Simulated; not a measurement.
# K6B2P4, PBE: a self-consistent calculation at fixed positions

Program: an electronic-structure code (development build), plane waves with its own PAW datasets. The cell matches entry 8103458 of the Crystallography Open Database, at 1.044 times its volume per atom.

## Input

Lengths are in Å, energies in eV and positions fractional. Keys for the starting density, mixing and convergence are left out.

```yaml
crystal:
  lattice:
    - [4.748392, 4.511023, 0.0]
    - [4.748392, -4.511023, 0.0]
    - [3.27424, 0.0, -8.536364]
  atoms:
    - { symbol: K, position: [0.15584, 0.25552, 0.51826] }
    - { symbol: K, position: [0.74448, 0.84416, 0.98174] }
    - { symbol: K, position: [0.84416, 0.74448, 0.48174] }
    - { symbol: K, position: [0.25552, 0.15584, 0.01826] }
    - { symbol: B, position: [0.71851, 0.28149, 0.75] }
    - { symbol: B, position: [0.28149, 0.71851, 0.25] }
    - { symbol: K, position: [0.34576, 0.65424, 0.75] }
    - { symbol: K, position: [0.65424, 0.34576, 0.25] }
    - { symbol: P, position: [0.59556, 0.15006, 0.64501] }
    - { symbol: P, position: [0.84994, 0.40444, 0.85499] }
    - { symbol: P, position: [0.40444, 0.84994, 0.35499] }
    - { symbol: P, position: [0.15006, 0.59556, 0.14501] }
kpoints:
  mp_grid: { grid: [3, 3, 2], shift: [0.5, 0.5, 0.5] }
magnetization:
  spin_polarized: false
scf:
  occupations: { method: fermi_dirac }
  lower_state_search: "off"
hamiltonian:
  pseudopotentials: { kind: paw }
  xc: pbe
basis:
  ecutwfc: 420
```

## Result

- Free energy: -12566.2263 eV per cell, -1047.1855 eV per atom (its zero depends on the PAW datasets)
- Energy extrapolated to zero smearing: -12566.2262 eV per cell
- Valence electrons: 80
- k-points at the start of the run: 6
- Spin: not polarised

Electrons near each atom are the smooth valence density's integral over a sphere (radii in Å: K 1.40, B 1.15, P 1.39). The spheres may overlap, only waves up to 11 Å⁻¹ are summed, and the values aren't ionic charges.

| Atom | Electrons |
|---|---|
| K 1 | 7.83 |
| K 2 | 7.83 |
| K 3 | 7.83 |
| K 4 | 7.83 |
| B 5 | 3.03 |
| B 6 | 3.03 |
| K 7 | 7.82 |
| K 8 | 7.82 |
| P 9 | 4.64 |
| P 10 | 4.64 |
| P 11 | 4.64 |
| P 12 | 4.64 |

Long-wave Fourier components of the smooth valence density, as the integral over the cell of the density times exp(-iG·r), in electrons:

| h k l | d, Å | Re | Im |
|---|---|---|---|
| 0 1 0 | 6.324 | -3.72 | 0.00 |
| 1 0 0 | 6.324 | -3.72 | 0.00 |
| 0 1 1 | 5.846 | 3.49 | 0.00 |
| 1 0 1 | 5.846 | -3.49 | 0.00 |
| 0 1 -1 | 4.555 | 1.02 | 0.00 |
| 1 0 -1 | 4.555 | -1.02 | 0.00 |
| 1 -1 0 | 4.511 | 0.08 | 0.00 |
| 1 1 0 | 4.434 | -5.47 | 0.00 |
| 0 0 2 | 4.268 | 5.02 | 0.00 |
| 0 1 2 | 4.050 | 7.94 | 0.00 |
| 1 0 2 | 4.050 | 7.94 | 0.00 |
| 1 -1 1 | 3.988 | -8.75 | 0.00 |
| 1 -1 -1 | 3.988 | 8.75 | 0.00 |
| 1 1 2 | 3.837 | -27.4 | 0.00 |

This state isn't known to be the ground state.
